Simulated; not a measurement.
# Li4Pb2Cd2, r2SCAN: a self-consistent calculation at fixed positions

Program: an electronic-structure code (development build), plane waves with its own PAW datasets. The cell is a crystal's, with a point defect. It was generated, and needn't be a real material.

## Input

Lengths are in Å, energies in eV and positions fractional. Keys for the starting density, mixing and convergence are left out.

```yaml
crystal:
  lattice:
    - [-3.378895, -0.013967, 3.348982]
    - [3.248557, 0.065529, 3.218644]
    - [0.079496, 6.840255, 0.051562]
  atoms:
    - { symbol: Li, position: [0.995696, 0.989842, 0.475217] }
    - { symbol: Pb, position: [0.530083, 0.524914, 0.011229] }
    - { symbol: Cd, position: [0.969182, 0.010046, 0.986869] }
    - { symbol: Cd, position: [0.416745, 0.486432, 0.491062] }
    - { symbol: Pb, position: [0.966238, 0.458732, 0.26543] }
    - { symbol: Li, position: [0.484725, 0.999422, 0.73895] }
    - { symbol: Li, position: [0.965955, 0.51724, 0.756209] }
    - { symbol: Li, position: [0.469017, 0.983, 0.263618] }
kpoints:
  mp_grid: { grid: [4, 4, 3], shift: [0.5, 0.0, 0.0] }
magnetization:
  spin_polarized: false
scf:
  occupations: { method: fermi_dirac, width: 0.0341 }
  lower_state_search: "off"
hamiltonian:
  pseudopotentials: { kind: paw }
  xc: r2scan
basis:
  ecutwfc: 500
```

## Result

- Free energy: -41198.6341 eV per cell, -5149.8293 eV per atom (its zero depends on the PAW datasets)
- Energy extrapolated to zero smearing: -41198.6289 eV per cell
- Valence electrons: 80
- k-points at the start of the run: 24
- Spin: not polarised

Electrons near each atom are the smooth valence density's integral over a sphere (radii in Å: Li 1.40, Pb 1.40, Cd 1.40). The spheres may overlap, only waves up to 11 Å⁻¹ are summed, and the values aren't ionic charges.

| Atom | Electrons |
|---|---|
| Li 1 | 2.75 |
| Pb 2 | 12.23 |
| Cd 3 | 18.83 |
| Cd 4 | 18.88 |
| Pb 5 | 12.33 |
| Li 6 | 2.69 |
| Li 7 | 2.70 |
| Li 8 | 2.75 |

Long-wave Fourier components of the smooth valence density, as its integral over the cell times exp(-iG·r), in electrons:

| h k l | d, Å | Re | Im |
|---|---|---|---|
| 0 0 1 | 6.838 | 8.04 | -10.2 |
| 1 0 0 | 4.757 | 1.83 | -1.08 |
| 0 1 0 | 4.572 | -15.7 | -2.87 |
| 1 0 -1 | 3.916 | 16.2 | 17.2 |
| 1 0 1 | 3.895 | 17.7 | 7.51 |
| 0 1 1 | 3.850 | 17.7 | 11.4 |
| 0 1 -1 | 3.752 | 22.0 | -7.38 |
| 0 0 2 | 3.419 | 24.9 | 5.40 |
| 1 -1 0 | 3.311 | 23.1 | 8.79 |
| 1 1 0 | 3.282 | 22.5 | 2.65 |
| 1 -1 -1 | 3.009 | 6.53 | -7.86 |
| 1 1 1 | 2.977 | 4.94 | -3.73 |
| 1 -1 1 | 2.952 | 8.28 | 2.76 |
| 1 1 -1 | 2.940 | 11.6 | -12.5 |

This state isn't known to be the ground state.
